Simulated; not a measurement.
# F, PBE: a self-consistent calculation at fixed positions

Program: an electronic-structure code (development build), plane waves with its own PAW datasets. The system is an isolated atom, molecule or cluster in a periodic box.

## Input

Lengths are in Å, energies in eV and positions fractional. Keys for the starting density, mixing and convergence are left out.

```yaml
crystal:
  lattice:
    - [7.300294, 0.0, 0.0]
    - [0.0, 9.292757, 0.0]
    - [0.0, 0.0, 5.83565]
  atoms:
    - { symbol: F, position: [0.681706, 0.833543, 0.695773] }
kpoints:
  mp_grid: { grid: [1, 1, 1], shift: [0.0, 0.0, 0.0] }
magnetization:
  spin_polarized: false
scf:
  occupations: { method: fermi_dirac }
  lower_state_search: "off"
hamiltonian:
  pseudopotentials: { kind: paw }
  xc: pbe
basis:
  ecutwfc: 420
```

## Result

- Free energy: -804.0272 eV per cell, -804.0272 eV per atom (its zero depends on the PAW datasets)
- Energy extrapolated to zero smearing: -803.8920 eV per cell
- Valence electrons: 7
- k-points at the start of the run: 1
- Spin: not polarised

Electrons near each atom are the smooth valence density's integral over a sphere (radii in Å: F 0.96). The spheres may overlap, only waves up to 11 Å⁻¹ are summed, and the values aren't ionic charges.

| Atom | Electrons |
|---|---|
| F 1 | 6.24 |

Long-wave Fourier components of the smooth valence density, as its integral over the cell times exp(-iG·r), in electrons:

| h k l | d, Å | Re | Im |
|---|---|---|---|
| 0 1 0 | 9.293 | 3.40 | 5.86 |
| 1 0 0 | 7.300 | -2.76 | 6.04 |
| 0 0 1 | 5.836 | -2.16 | 6.09 |
| 1 1 0 | 5.741 | -6.41 | 0.62 |
| 1 -1 0 | 5.741 | 3.72 | 5.25 |
| 0 1 1 | 4.942 | -6.15 | 1.15 |
| 0 1 -1 | 4.942 | 4.06 | -4.77 |
| 0 2 0 | 4.646 | -3.07 | 5.35 |
| 1 0 1 | 4.558 | -4.41 | -4.28 |
| 1 0 -1 | 4.558 | 6.12 | 0.54 |
| 1 1 1 | 4.092 | 1.45 | -5.78 |
| 1 1 -1 | 4.092 | 2.52 | 5.40 |
| 1 -1 1 | 4.092 | -5.74 | 1.63 |
| 1 -1 -1 | 4.092 | 3.43 | -4.88 |

This state isn't known to be the ground state.
